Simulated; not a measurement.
# SnSrLiSe4, PBE: a self-consistent calculation at fixed positions

Program: an electronic-structure code (development build), plane waves with its own PAW datasets. The cell is a crystal's, with a point defect. It was generated, and needn't be a real material.

## Input

Lengths are in Å, energies in eV and positions fractional. Keys for the starting density, mixing and convergence are left out.

```yaml
crystal:
  lattice:
    - [-3.450901, 3.49575, 4.096296]
    - [3.431952, -3.465003, 4.054502]
    - [3.492003, 3.506105, -4.070437]
  atoms:
    - { symbol: Sn, position: [0.999044, 0.995857, 0.996015] }
    - { symbol: Sr, position: [0.501195, 0.507699, 0.010546] }
    - { symbol: Li, position: [0.244781, 0.753862, 0.495192] }
    - { symbol: Se, position: [0.028001, 0.031502, 0.407348] }
    - { symbol: Se, position: [0.951522, 0.367303, 0.99082] }
    - { symbol: Se, position: [0.615585, 0.623871, 0.58244] }
    - { symbol: Se, position: [0.378264, 0.959708, 0.993491] }
kpoints:
  mp_grid: { grid: [4, 4, 4], shift: [0.0, 0.5, 0.0] }
magnetization:
  spin_polarized: false
scf:
  occupations: { method: fermi_dirac }
  lower_state_search: "off"
hamiltonian:
  pseudopotentials: { kind: paw }
  xc: pbe
basis:
  ecutwfc: 420
```

## Result

- Free energy: -31655.5880 eV per cell, -4522.2269 eV per atom (its zero depends on the PAW datasets)
- Energy extrapolated to zero smearing: -31655.5043 eV per cell
- Valence electrons: 91
- k-points at the start of the run: 32
- Spin: not polarised

Electrons near each atom are the smooth valence density's integral over a sphere (radii in Å: Sn 1.40, Sr 1.40, Li 1.40, Se 1.40). The spheres may overlap, only waves up to 11 Å⁻¹ are summed, and the values aren't ionic charges.

| Atom | Electrons |
|---|---|
| Sn 1 | 12.46 |
| Sr 2 | 7.97 |
| Li 3 | 2.75 |
| Se 4 | 15.03 |
| Se 5 | 15.03 |
| Se 6 | 15.02 |
| Se 7 | 15.03 |

Long-wave Fourier components of the smooth valence density, as its integral over the cell times exp(-iG·r), in electrons:

| h k l | d, Å | Re | Im |
|---|---|---|---|
| 1 0 0 | 5.331 | 10.6 | -0.88 |
| 0 1 -1 | 5.291 | 11.1 | -3.09 |
| 1 0 -1 | 5.289 | 10.6 | 2.59 |
| 0 1 0 | 5.265 | 11.9 | 3.21 |
| 0 0 1 | 4.952 | 19.6 | 0.33 |
| 1 -1 0 | 4.894 | 19.1 | 1.15 |
| 1 1 -1 | 4.075 | -13.7 | -0.59 |
| 1 -1 1 | 3.501 | -24.8 | -2.18 |
| 1 -1 -1 | 3.462 | -24.2 | 1.33 |
| 1 1 0 | 3.150 | 15.8 | -35.1 |
| 2 0 -1 | 3.145 | 12.3 | 35.4 |
| 1 1 -2 | 3.144 | 13.0 | -34.9 |
| 0 2 -1 | 3.119 | 12.7 | 35.0 |
| 1 0 1 | 2.934 | -0.40 | -16.2 |

This state isn't known to be the ground state.
